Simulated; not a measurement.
# NH3, PBE: a self-consistent calculation at fixed positions

Program: an electronic-structure code (development build), plane waves with its own PAW datasets. The system is an isolated atom, molecule or cluster in a periodic box.

## Input

Lengths are in Å, energies in eV and positions fractional. Keys for the starting density, mixing and convergence are left out.

```yaml
crystal:
  lattice:
    - [10.85479, 0.0, 0.0]
    - [0.0, 9.98925, 0.0]
    - [0.0, 0.0, 11.035515]
  atoms:
    - { symbol: "N", position: [0.526010524, 0.532252677, 0.513155277] }
    - { symbol: H, position: [0.430450067, 0.514580484, 0.517162325] }
    - { symbol: H, position: [0.569549933, 0.467747323, 0.576599263] }
    - { symbol: H, position: [0.541630364, 0.488820435, 0.423400737] }
kpoints:
  mp_grid: { grid: [1, 1, 1], shift: [0.0, 0.0, 0.0] }
magnetization:
  spin_polarized: false
scf:
  occupations: { method: fermi_dirac }
  lower_state_search: "off"
hamiltonian:
  pseudopotentials: { kind: paw }
  xc: pbe
basis:
  ecutwfc: 420
```

## Result

- Free energy: -432.4624 eV per cell, -108.1156 eV per atom (its zero depends on the PAW datasets)
- Energy extrapolated to zero smearing: -432.4624 eV per cell
- Valence electrons: 8
- k-points at the start of the run: 1
- Spin: not polarised

Electrons near each atom are the smooth valence density's integral over a sphere (radii in Å: N 1.02, H 0.66). The spheres may overlap, only waves up to 11 Å⁻¹ are summed, and the values aren't ionic charges.

| Atom | Electrons |
|---|---|
| N 1 | 5.27 |
| H 2 | 0.90 |
| H 3 | 0.88 |
| H 4 | 0.84 |

Long-wave Fourier components of the smooth valence density, as its integral over the cell times exp(-iG·r), in electrons:

| h k l | d, Å | Re | Im |
|---|---|---|---|
| 0 0 1 | 11.036 | -7.54 | 0.53 |
| 1 0 0 | 10.855 | -7.48 | 1.08 |
| 0 1 0 | 9.989 | -7.48 | 0.97 |
| 1 0 1 | 7.739 | 6.98 | -1.47 |
| 1 0 -1 | 7.739 | 7.15 | -0.52 |
| 0 1 1 | 7.406 | 7.00 | -1.43 |
| 0 1 -1 | 7.406 | 7.12 | -0.46 |
| 1 1 0 | 7.350 | 6.91 | -1.93 |
| 1 -1 0 | 7.350 | 7.10 | -0.09 |
| 1 1 1 | 6.118 | -6.38 | 2.27 |
| 1 1 -1 | 6.118 | -6.65 | 1.38 |
| 1 -1 1 | 6.118 | -6.69 | 0.45 |
| 1 -1 -1 | 6.118 | -6.73 | -0.41 |
| 0 0 2 | 5.518 | 6.33 | -0.94 |

This state isn't known to be the ground state.
